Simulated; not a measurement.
# Cl6Ti2, PBE: a self-consistent calculation at fixed positions

Program: an electronic-structure code (development build), plane waves with its own PAW datasets. The cell is strained, with displaced atoms. It was generated, and needn't be a real material.

## Input

Lengths are in Å, energies in eV and positions fractional. Keys for the starting density, mixing and convergence are left out.

```yaml
crystal:
  lattice:
    - [3.154886, 5.487363, -0.020947]
    - [-3.032883, 5.416925, -0.02957]
    - [-0.03245, -3.662558, 5.823688]
  atoms:
    - { symbol: Cl, position: [0.424326, 0.791602, 0.272369] }
    - { symbol: Cl, position: [0.07098, 0.405557, 0.216376] }
    - { symbol: Cl, position: [0.801137, 0.085431, 0.263289] }
    - { symbol: Cl, position: [0.586337, 0.266416, 0.757856] }
    - { symbol: Cl, position: [0.9511, 0.571293, 0.778271] }
    - { symbol: Cl, position: [0.226097, 0.904343, 0.746872] }
    - { symbol: Ti, position: [0.331287, 0.31088, 0.002763] }
    - { symbol: Ti, position: [0.661419, 0.634734, 0.990934] }
kpoints:
  mp_grid: { grid: [4, 4, 3], shift: [0.0, 0.5, 0.5] }
magnetization:
  spin_polarized: false
scf:
  occupations: { method: fermi_dirac }
  lower_state_search: "off"
hamiltonian:
  pseudopotentials: { kind: paw }
  xc: pbe
total_charge: 1
basis:
  ecutwfc: 420
```

## Result

- Free energy: -11492.0083 eV per cell, -1436.5010 eV per atom (its zero depends on the PAW datasets)
- Energy extrapolated to zero smearing: -11491.8847 eV per cell
- Valence electrons: 65
- k-points at the start of the run: 24
- Spin: not polarised

Electrons near each atom are the smooth valence density's integral over a sphere (radii in Å: Cl 1.28, Ti 1.40). The spheres may overlap, only waves up to 11 Å⁻¹ are summed, and the values aren't ionic charges.

| Atom | Electrons |
|---|---|
| Cl 1 | 6.07 |
| Cl 2 | 6.18 |
| Cl 3 | 6.06 |
| Cl 4 | 6.17 |
| Cl 5 | 6.13 |
| Cl 6 | 6.10 |
| Ti 7 | 10.49 |
| Ti 8 | 10.63 |

Long-wave Fourier components of the smooth valence density, as its integral over the cell times exp(-iG·r), in electrons:

| h k l | d, Å | Re | Im |
|---|---|---|---|
| 0 0 1 | 5.807 | 21.1 | 0.41 |
| 1 1 -1 | 5.216 | -8.29 | -2.62 |
| 1 0 0 | 5.184 | -6.52 | -0.79 |
| 0 1 0 | 5.086 | -9.20 | -2.20 |
| 1 0 -1 | 4.614 | -7.86 | 0.28 |
| 1 1 0 | 4.601 | -6.78 | -3.07 |
| 0 1 -1 | 4.560 | -10.8 | 0.13 |
| 1 1 -2 | 3.418 | -9.53 | -1.49 |
| 1 0 1 | 3.395 | -5.46 | -0.74 |
| 0 1 1 | 3.360 | -10.6 | -4.38 |
| 2 1 -1 | 3.165 | 1.15 | 4.56 |
| 1 2 -1 | 3.103 | 6.01 | 5.68 |
| 1 -1 0 | 3.093 | 3.60 | -1.77 |
| 1 0 -2 | 2.936 | -6.28 | 1.52 |

This state isn't known to be the ground state.
